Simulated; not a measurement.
# Zn2Te2C4H8, PBE: a self-consistent calculation at fixed positions

Program: an electronic-structure code (development build), plane waves with its own PAW datasets. The cell is a known structure type with other elements put in, then strained and with its atoms displaced. It was generated, and needn't be a real material.

## Input

Lengths are in Å, energies in eV and positions fractional. Keys for the starting density, mixing and convergence are left out.

```yaml
crystal:
  lattice:
    - [4.070048, -0.003628, 0.136528]
    - [-0.005934, 6.773113, -0.086097]
    - [-0.859257, -0.088975, 7.256398]
  atoms:
    - { symbol: Zn, position: [0.761881, 0.955079, 0.548366] }
    - { symbol: Zn, position: [0.232321, 0.458817, 0.449742] }
    - { symbol: Te, position: [0.780444, 0.327956, 0.626953] }
    - { symbol: Te, position: [0.218454, 0.826738, 0.372505] }
    - { symbol: C, position: [0.834208, 0.834438, 0.817604] }
    - { symbol: C, position: [0.164013, 0.333687, 0.184803] }
    - { symbol: H, position: [0.813992, 0.69236, 0.807232] }
    - { symbol: H, position: [0.18845, 0.188501, 0.192859] }
    - { symbol: H, position: [0.058929, 0.863938, 0.879587] }
    - { symbol: H, position: [0.943087, 0.367578, 0.119624] }
    - { symbol: C, position: [0.604095, 0.904133, 0.933444] }
    - { symbol: C, position: [0.400048, 0.402684, 0.069707] }
    - { symbol: H, position: [0.60476, 0.038714, 0.917273] }
    - { symbol: H, position: [0.394389, 0.543206, 0.083532] }
    - { symbol: H, position: [0.752997, 0.882235, 0.060491] }
    - { symbol: H, position: [0.243763, 0.384093, 0.941876] }
kpoints:
  mp_grid: { grid: [5, 3, 3], shift: [0.5, 0.0, 0.0] }
magnetization:
  spin_polarized: false
scf:
  occupations: { method: fermi_dirac }
  lower_state_search: "off"
hamiltonian:
  pseudopotentials: { kind: paw }
  xc: pbe
basis:
  ecutwfc: 420
```

## Result

- Free energy: -21720.2169 eV per cell, -1357.5136 eV per atom (its zero depends on the PAW datasets)
- Energy extrapolated to zero smearing: -21720.1406 eV per cell
- Valence electrons: 80
- k-points at the start of the run: 23
- Spin: not polarised

Electrons near each atom are the smooth valence density's integral over a sphere (radii in Å: Zn 1.40, Te 1.40, C 1.06, H 0.66). The spheres may overlap, only waves up to 11 Å⁻¹ are summed, and the values aren't ionic charges.

| Atom | Electrons |
|---|---|
| Zn 1 | 11.46 |
| Zn 2 | 11.47 |
| Te 3 | 14.19 |
| Te 4 | 14.22 |
| C 5 | 4.80 |
| C 6 | 4.72 |
| H 7 | 1.05 |
| H 8 | 1.01 |
| H 9 | 0.96 |
| H 10 | 0.95 |
| C 11 | 4.65 |
| C 12 | 4.56 |
| H 13 | 1.13 |
| H 14 | 1.07 |
| H 15 | 0.87 |
| H 16 | 0.86 |

Long-wave Fourier components of the smooth valence density, as its integral over the cell times exp(-iG·r), in electrons:

| h k l | d, Å | Re | Im |
|---|---|---|---|
| 0 0 1 | 7.279 | -26.4 | -0.26 |
| 0 1 0 | 6.771 | -0.12 | 0.31 |
| 0 1 -1 | 5.021 | -5.98 | -3.48 |
| 0 1 1 | 4.897 | 6.22 | 3.11 |
| 1 0 0 | 4.058 | 5.38 | 0.12 |
| 1 0 -1 | 3.679 | 20.3 | 0.13 |
| 0 0 2 | 3.640 | 15.1 | 0.15 |
| 1 -1 0 | 3.487 | -6.37 | 13.8 |
| 1 1 0 | 3.474 | 5.72 | 13.8 |
| 1 0 1 | 3.424 | -33.6 | -0.12 |
| 0 2 0 | 3.386 | 3.03 | 37.1 |
| 1 1 -1 | 3.244 | -11.3 | -3.97 |
| 0 1 -2 | 3.240 | 21.5 | -5.43 |
| 1 -1 -1 | 3.221 | 11.5 | -4.19 |

This state isn't known to be the ground state.
